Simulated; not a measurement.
# Bi2Li2F8, LDA: a self-consistent calculation at fixed positions

Program: an electronic-structure code (development build), plane waves with its own PAW datasets. The cell is strained, with displaced atoms. It was generated, and needn't be a real material.

## Input

Lengths are in Å, energies in eV and positions fractional. Keys for the starting density, mixing and convergence are left out.

```yaml
crystal:
  lattice:
    - [0.02685, 5.279195, 0.021568]
    - [5.313534, 0.02685, -0.008852]
    - [2.679643, 2.629996, -5.607085]
  atoms:
    - { symbol: Bi, position: [0.028633, 0.009537, 9.3e-05] }
    - { symbol: Bi, position: [0.704949, 0.262327, 0.514531] }
    - { symbol: Li, position: [0.487393, 0.492134, 0.993969] }
    - { symbol: Li, position: [0.232162, 0.769012, 0.502335] }
    - { symbol: F, position: [0.366393, 0.347126, 0.680851] }
    - { symbol: F, position: [0.131138, 0.246994, 0.201961] }
    - { symbol: F, position: [0.015707, 0.957436, 0.64815] }
    - { symbol: F, position: [0.718979, 0.517427, 0.174211] }
    - { symbol: F, position: [0.432349, 0.835474, 0.854147] }
    - { symbol: F, position: [0.607032, 0.981628, 0.359931] }
    - { symbol: F, position: [0.727485, 0.291974, 0.845569] }
    - { symbol: F, position: [0.017183, 0.626581, 0.358731] }
kpoints:
  mp_grid: { grid: [4, 4, 3], shift: [0.5, 0.5, 0.0] }
magnetization:
  spin_polarized: false
scf:
  occupations: { method: gaussian, width: 0.0202 }
  lower_state_search: "off"
hamiltonian:
  pseudopotentials: { kind: paw }
  xc: lda
basis:
  ecutwfc: 420
```

## Result

- Free energy: -30931.8551 eV per cell, -2577.6546 eV per atom (its zero depends on the PAW datasets)
- Energy extrapolated to zero smearing: -30931.8551 eV per cell
- Valence electrons: 92
- k-points at the start of the run: 24
- Spin: not polarised

Electrons near each atom are the smooth valence density's integral over a sphere (radii in Å: Bi 1.40, Li 1.40, F 0.96). The spheres may overlap, only waves up to 11 Å⁻¹ are summed, and the values aren't ionic charges.

| Atom | Electrons |
|---|---|
| Bi 1 | 12.44 |
| Bi 2 | 13.10 |
| Li 3 | 3.84 |
| Li 4 | 3.41 |
| F 5 | 6.84 |
| F 6 | 6.67 |
| F 7 | 6.68 |
| F 8 | 6.70 |
| F 9 | 6.70 |
| F 10 | 6.68 |
| F 11 | 6.68 |
| F 12 | 6.70 |

Long-wave Fourier components of the smooth valence density, as the integral over the cell of the density times exp(-iG·r), in electrons:

| h k l | d, Å | Re | Im |
|---|---|---|---|
| 0 0 1 | 5.613 | -2.36 | 0.71 |
| 0 1 1 | 4.809 | 7.55 | 10.9 |
| 0 1 0 | 4.796 | 7.99 | -14.1 |
| 1 0 0 | 4.792 | 5.61 | 9.53 |
| 1 0 1 | 4.762 | 9.37 | -15.3 |
| 1 1 1 | 3.764 | 0.37 | -0.52 |
| 1 -1 0 | 3.726 | -0.99 | -7.94 |
| 1 1 0 | 3.131 | 17.1 | -2.02 |
| 1 1 2 | 3.121 | 18.9 | -4.46 |
| 1 -1 -1 | 3.116 | 14.5 | 1.36 |
| 1 -1 1 | 3.093 | 16.3 | 4.45 |
| 1 0 -1 | 3.065 | -1.34 | 3.24 |
| 0 1 2 | 3.064 | -1.39 | 4.62 |
| 0 1 -1 | 3.055 | -1.21 | -3.84 |

This state isn't known to be the ground state.
